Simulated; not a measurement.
# MnF6As4, r2SCAN: a self-consistent calculation at fixed positions

Program: an electronic-structure code (development build), plane waves with its own PAW datasets. The cell is a slab in vacuum. It was generated, and needn't be a real material.

## Input

Lengths are in Å, energies in eV and positions fractional. Keys for the starting density, mixing and convergence are left out.

```yaml
crystal:
  lattice:
    - [7.146506, 0.0, 0.0]
    - [-0.072353, -3.563115, 0.0]
    - [0.0, 0.0, 21.67732345]
  atoms:
    - { symbol: Mn, position: [0.09544, 0.995586, 0.45079658] }
    - { symbol: F, position: [0.59402, 0.976246, 0.43175407] }
    - { symbol: F, position: [0.354667, 0.974657, 0.5884838] }
    - { symbol: F, position: [0.909524, 0.048306, 0.60646649] }
    - { symbol: F, position: [0.635897, 0.552162, 0.60788517] }
    - { symbol: F, position: [0.805684, 0.561246, 0.49983864] }
    - { symbol: F, position: [0.433561, 0.48382, 0.51401902] }
    - { symbol: As, position: [0.634479, 0.026423, 0.5362242] }
    - { symbol: As, position: [0.132579, 0.54387, 0.56784833] }
    - { symbol: As, position: [0.428594, 0.509734, 0.39339539] }
    - { symbol: As, position: [0.85494, 0.5258, 0.39211483] }
kpoints:
  mp_grid: { grid: [3, 5, 1], shift: [0.5, 0.5, 0.0] }
magnetization:
  spin_polarized: false
scf:
  occupations: { method: fermi_dirac }
  lower_state_search: "off"
hamiltonian:
  pseudopotentials: { kind: paw }
  xc: r2scan
efield:
  axis: 3
  dipole_correction: true
basis:
  ecutwfc: 500
```

## Result

- Free energy: -28207.4455 eV per cell, -2564.3132 eV per atom (its zero depends on the PAW datasets)
- Energy extrapolated to zero smearing: -28207.3530 eV per cell
- Valence electrons: 117
- k-points at the start of the run: 8
- Spin: not polarised

Electrons near each atom are the smooth valence density's integral over a sphere (radii in Å: Mn 1.40, F 0.96, As 1.40). The spheres may overlap, only waves up to 11 Å⁻¹ are summed, and the values aren't ionic charges.

| Atom | Electrons |
|---|---|
| Mn 1 | 13.82 |
| F 2 | 6.67 |
| F 3 | 6.62 |
| F 4 | 6.57 |
| F 5 | 6.59 |
| F 6 | 6.67 |
| F 7 | 6.67 |
| As 8 | 13.22 |
| As 9 | 13.23 |
| As 10 | 13.47 |
| As 11 | 13.58 |

Long-wave Fourier components of the smooth valence density, as its integral over the cell times exp(-iG·r), in electrons:

| h k l | d, Å | Re | Im |
|---|---|---|---|
| 0 0 1 | 21.677 | -102 | -3.39 |
| 0 0 2 | 10.839 | 64.6 | 3.75 |
| 0 0 3 | 7.226 | -19.2 | -0.19 |
| 1 0 0 | 7.145 | -4.65 | 7.93 |
| 1 0 1 | 6.786 | 5.70 | -5.38 |
| 1 0 -1 | 6.786 | 2.36 | -7.26 |
| 1 0 2 | 5.965 | -5.32 | 1.97 |
| 1 0 -2 | 5.965 | 0.19 | 3.18 |
| 0 0 4 | 5.419 | -17.1 | -5.56 |
| 1 0 3 | 5.081 | 3.95 | -0.91 |
| 1 0 -3 | 5.081 | -1.66 | 2.35 |
| 0 0 5 | 4.335 | 34.0 | 10.5 |
| 1 0 4 | 4.318 | -2.25 | 4.34 |
| 1 0 -4 | 4.318 | 0.88 | -6.52 |

This state isn't known to be the ground state.
